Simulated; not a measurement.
# Rh2SmAs2, PBE: a self-consistent calculation at fixed positions

Program: an electronic-structure code (development build), plane waves with its own PAW datasets. The cell is a known structure type with other elements put in, then strained and with its atoms displaced. It was generated, and needn't be a real material.

## Input

Lengths are in Å, energies in eV and positions fractional. Keys for the starting density, mixing and convergence are left out.

```yaml
crystal:
  lattice:
    - [-0.002948, 4.145328, -0.00026]
    - [4.141469, -0.002948, 0.003898]
    - [2.064584, 2.071502, -4.981186]
  atoms:
    - { symbol: Rh, position: [0.748643, 0.271529, 0.513393] }
    - { symbol: Rh, position: [0.230555, 0.760708, 0.518304] }
    - { symbol: Sm, position: [0.936479, 0.006041, 0.002394] }
    - { symbol: As, position: [0.392873, 0.371386, 0.221061] }
    - { symbol: As, position: [0.608205, 0.604055, 0.771602] }
kpoints:
  mp_grid: { grid: [5, 5, 4], shift: [0.5, 0.0, 0.0] }
magnetization:
  spin_polarized: false
scf:
  occupations: { method: fermi_dirac }
  lower_state_search: "off"
hamiltonian:
  pseudopotentials: { kind: paw }
  xc: pbe
basis:
  ecutwfc: 420
```

## Result

- Free energy: -30761.6545 eV per cell, -6152.3309 eV per atom (its zero depends on the PAW datasets)
- Energy extrapolated to zero smearing: -30761.2489 eV per cell
- Valence electrons: 80
- k-points at the start of the run: 51
- Spin: not polarised

Electrons near each atom are the smooth valence density's integral over a sphere (radii in Å: Rh 1.40, Sm 1.40, As 1.40). The spheres may overlap, only waves up to 11 Å⁻¹ are summed, and the values aren't ionic charges.

| Atom | Electrons |
|---|---|
| Rh 1 | 16.50 |
| Rh 2 | 16.49 |
| Sm 3 | 13.78 |
| As 4 | 14.57 |
| As 5 | 14.77 |

Long-wave Fourier components of the smooth valence density, as its integral over the cell times exp(-iG·r), in electrons:

| h k l | d, Å | Re | Im |
|---|---|---|---|
| 0 0 1 | 4.983 | -11.9 | 2.74 |
| 1 0 1 | 3.828 | -8.25 | 3.75 |
| 1 0 0 | 3.827 | -6.70 | 4.32 |
| 0 1 0 | 3.827 | -7.31 | -1.65 |
| 0 1 1 | 3.822 | -6.68 | -2.44 |
| 1 -1 0 | 2.932 | 6.52 | -1.52 |
| 1 1 1 | 2.928 | 6.79 | 7.67 |
| 0 1 -1 | 2.594 | 18.1 | 0.33 |
| 1 0 2 | 2.592 | 17.2 | 3.04 |
| 1 0 -1 | 2.592 | 14.3 | 2.51 |
| 0 1 2 | 2.589 | 16.2 | 0.61 |
| 1 -1 1 | 2.529 | 26.5 | 4.06 |
| 1 1 0 | 2.526 | 27.7 | 2.09 |
| 1 -1 -1 | 2.525 | 27.7 | 7.55 |

This state isn't known to be the ground state.
